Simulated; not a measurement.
# FeF6Rb2Na, PBE: a self-consistent calculation at fixed positions

Program: an electronic-structure code (development build), plane waves with its own PAW datasets. The cell is strained, with displaced atoms. It was generated, and needn't be a real material.

## Input

Lengths are in Å, energies in eV and positions fractional. Keys for the starting density, mixing and convergence are left out.

```yaml
crystal:
  lattice:
    - [0.012344, 4.095185, 4.098593]
    - [4.103484, 0.006218, 4.10472]
    - [4.099849, 4.097677, 0.009853]
  atoms:
    - { symbol: Fe, position: [0.997694, 0.003287, 0.006784] }
    - { symbol: F, position: [0.772282, 0.226227, 0.224301] }
    - { symbol: F, position: [0.232327, 0.774058, 0.221357] }
    - { symbol: F, position: [0.22883, 0.762553, 0.769829] }
    - { symbol: F, position: [0.768966, 0.2186, 0.779188] }
    - { symbol: F, position: [0.230995, 0.226549, 0.769233] }
    - { symbol: F, position: [0.774945, 0.76902, 0.226573] }
    - { symbol: Rb, position: [0.25027, 0.258541, 0.235049] }
    - { symbol: Rb, position: [0.737974, 0.754484, 0.757671] }
    - { symbol: Na, position: [0.498414, 0.501052, 0.494819] }
kpoints:
  mp_grid: { grid: [4, 4, 4], shift: [0.0, 0.0, 0.0] }
magnetization:
  spin_polarized: true
scf:
  occupations: { method: methfessel_paxton, width: 0.1243 }
hamiltonian:
  pseudopotentials: { kind: paw }
  xc: pbe
basis:
  ecutwfc: 420
```

## Result

- Free energy: -17360.4400 eV per cell, -1736.0440 eV per atom (its zero depends on the PAW datasets)
- Energy extrapolated to zero smearing: -17360.4400 eV per cell
- Valence electrons: 85
- k-points at the start of the run: 36
- Spin: collinear
- Total spin moment of the cell: about 5.0 μB

Electrons near each atom are the smooth valence density's integral over a sphere (radii in Å: Fe 1.40, F 0.96, Rb 1.40, Na 1.40). The spheres may overlap, only waves up to 11 Å⁻¹ are summed, and the values aren't ionic charges. The spin moments are the program's own, from other spheres that don't overlap.

| Atom | Electrons | Spin moment, μB |
|---|---|---|
| Fe 1 | 16.91 | 3.77 |
| F 2 | 6.77 | 0.13 |
| F 3 | 6.76 | 0.12 |
| F 4 | 6.74 | 0.10 |
| F 5 | 6.75 | 0.11 |
| F 6 | 6.75 | 0.12 |
| F 7 | 6.75 | 0.11 |
| Rb 8 | 7.50 | 0.00 |
| Rb 9 | 7.50 | 0.00 |
| Na 10 | 8.56 | 0.01 |

Long-wave Fourier components of the smooth valence density, as its integral over the cell times exp(-iG·r), in electrons:

| h k l | d, Å | Re | Im |
|---|---|---|---|
| 1 1 1 | 4.740 | 10.3 | -0.76 |
| 0 1 0 | 4.730 | 10.9 | -0.06 |
| 0 0 1 | 4.724 | 12.4 | -0.70 |
| 1 0 0 | 4.721 | 10.2 | 0.03 |
| 1 1 0 | 4.097 | 21.6 | 0.68 |
| 0 1 1 | 4.096 | 21.6 | -0.45 |
| 1 0 1 | 4.093 | 21.8 | -0.54 |
| 1 2 1 | 2.902 | 15.4 | -1.44 |
| 1 1 2 | 2.898 | 15.5 | -0.87 |
| 2 1 1 | 2.897 | 15.3 | 0.85 |
| 0 1 -1 | 2.894 | 15.7 | -0.60 |
| 1 -1 0 | 2.892 | 15.4 | 1.45 |
| 1 0 -1 | 2.891 | 15.4 | 1.13 |
| 1 2 2 | 2.474 | 3.26 | -1.78 |

This state isn't known to be the ground state.
